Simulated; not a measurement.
# NbP, PBE with spin-orbit coupling: a self-consistent calculation at fixed positions

Program: an electronic-structure code (development build), plane waves with its own PAW datasets. The cell is a known structure type with other elements put in, at an estimated volume. It was generated, and needn't be a real material.

## Input

Lengths are in Å, energies in eV and positions fractional. Keys for the starting density, mixing and convergence are left out.

```yaml
crystal:
  lattice:
    - [0.0, 2.72075694, 2.72075694]
    - [2.72075694, 0.0, 2.72075694]
    - [2.72075694, 2.72075694, 0.0]
  atoms:
    - { symbol: Nb, position: [0.0, 0.0, 0.0], spin: 1, spin_axis: [0.27846, -0.84608, 0.45454] }
    - { symbol: P, position: [0.25, 0.25, 0.25] }
kpoints:
  mp_grid: { grid: [6, 6, 6], shift: [0.0, 0.0, 0.0] }
magnetization:
  noncollinear: true
  spin_orbit: true
scf:
  occupations: { method: fermi_dirac }
hamiltonian:
  pseudopotentials: { kind: paw_fr }
  xc: pbe
basis:
  ecutwfc: 420
```

## Result

- Free energy: -5309.0568 eV per cell, -2654.5284 eV per atom (its zero depends on the PAW datasets)
- Energy extrapolated to zero smearing: -5309.0233 eV per cell
- Valence electrons: 18
- k-points at the start of the run: 216
- Spin: spinor wavefunctions, with every site's spin moment under 0.01 μB

Electrons near each atom are the smooth valence density's integral over a sphere (radii in Å: Nb 1.40, P 1.39). The spheres may overlap, only waves up to 11 Å⁻¹ are summed, and the values aren't ionic charges.

| Atom | Electrons |
|---|---|
| Nb 1 | 11.58 |
| P 2 | 5.20 |

Long-wave Fourier components of the smooth valence density, as its integral over the cell times exp(-iG·r), in electrons:

| h k l | d, Å | Re | Im |
|---|---|---|---|
| 0 1 0 | 3.142 | 7.09 | -2.01 |
| 1 0 0 | 3.142 | 7.09 | -2.01 |
| 1 1 1 | 3.142 | 7.09 | 2.01 |
| 0 0 1 | 3.142 | 7.09 | -2.01 |
| 0 1 1 | 2.721 | 4.59 | 0.00 |
| 1 0 1 | 2.721 | 4.59 | 0.00 |
| 1 1 0 | 2.721 | 4.59 | 0.00 |
| 1 -1 0 | 1.924 | 3.71 | 0.00 |
| 0 1 -1 | 1.924 | 3.71 | 0.00 |
| 1 0 -1 | 1.924 | 3.71 | 0.00 |
| 1 1 2 | 1.924 | 3.71 | 0.00 |
| 1 2 1 | 1.924 | 3.71 | 0.00 |
| 2 1 1 | 1.924 | 3.71 | 0.00 |
| 0 2 1 | 1.641 | 2.34 | -0.15 |

This state isn't known to be the ground state.
